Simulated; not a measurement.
# BSnLu3, a composed functional: a self-consistent calculation at fixed positions

Program: an electronic-structure code (development build), plane waves with its own PAW datasets. The cell is a known structure type with other elements put in, at an estimated volume, with no exact symmetry. It was generated, and needn't be a real material.

## Input

Lengths are in Å, energies in eV and positions fractional. Keys for the starting density, mixing and convergence are left out.

```yaml
crystal:
  lattice:
    - [4.95202595, 0.09676455, 0.00548169]
    - [0.09676455, 4.90068143, 0.11413777]
    - [0.00548169, 0.11413777, 4.87449089]
  atoms:
    - { symbol: B, position: [0.47704, 0.530984, 0.511678] }
    - { symbol: Sn, position: [0.007212, 0.986997, 0.999182] }
    - { symbol: Lu, position: [0.996145, 0.448613, 0.464449] }
    - { symbol: Lu, position: [0.546777, 0.026316, 0.550502] }
    - { symbol: Lu, position: [0.500788, 0.53311, 0.949991] }
kpoints:
  mp_grid: { grid: [4, 4, 4], shift: [0.5, 0.0, 0.5] }
magnetization:
  spin_polarized: false
scf:
  occupations: { method: fermi_dirac }
  lower_state_search: "off"
hamiltonian:
  pseudopotentials: { kind: paw }
  xc: { exchange: { b88: 0.57, rpbe: 0.43 }, correlation: pbe }
basis:
  ecutwfc: 420
```

## Result

- Free energy: -50469.8915 eV per cell, -10093.9783 eV per atom (its zero depends on the PAW datasets)
- Energy extrapolated to zero smearing: -50469.8731 eV per cell
- Valence electrons: 92
- k-points at the start of the run: 32
- Spin: not polarised

Electrons near each atom are the smooth valence density's integral over a sphere (radii in Å: B 1.15, Sn 1.40, Lu 1.40). The spheres may overlap, only waves up to 11 Å⁻¹ are summed, and the values aren't ionic charges.

| Atom | Electrons |
|---|---|
| B 1 | 2.93 |
| Sn 2 | 12.27 |
| Lu 3 | 22.89 |
| Lu 4 | 22.96 |
| Lu 5 | 23.05 |

Long-wave Fourier components of the smooth valence density, as its integral over the cell times exp(-iG·r), in electrons:

| h k l | d, Å | Re | Im |
|---|---|---|---|
| 1 0 0 | 4.949 | -11.6 | 5.92 |
| 0 1 0 | 4.894 | -11.2 | -4.45 |
| 0 0 1 | 4.870 | -11.9 | 8.76 |
| 1 1 0 | 3.550 | -4.73 | -1.79 |
| 0 1 1 | 3.536 | -8.01 | 16.7 |
| 1 0 1 | 3.473 | -9.36 | -21.1 |
| 1 0 -1 | 3.470 | -6.16 | 9.90 |
| 1 -1 0 | 3.414 | -6.99 | 10.9 |
| 0 1 -1 | 3.374 | -4.91 | 8.70 |
| 1 1 1 | 2.917 | 49.6 | -0.49 |
| 1 -1 -1 | 2.838 | 53.7 | -8.59 |
| 1 1 -1 | 2.823 | 53.4 | -8.46 |
| 1 -1 1 | 2.754 | 51.3 | -1.41 |
| 2 0 0 | 2.475 | 50.4 | -8.15 |

This state isn't known to be the ground state.
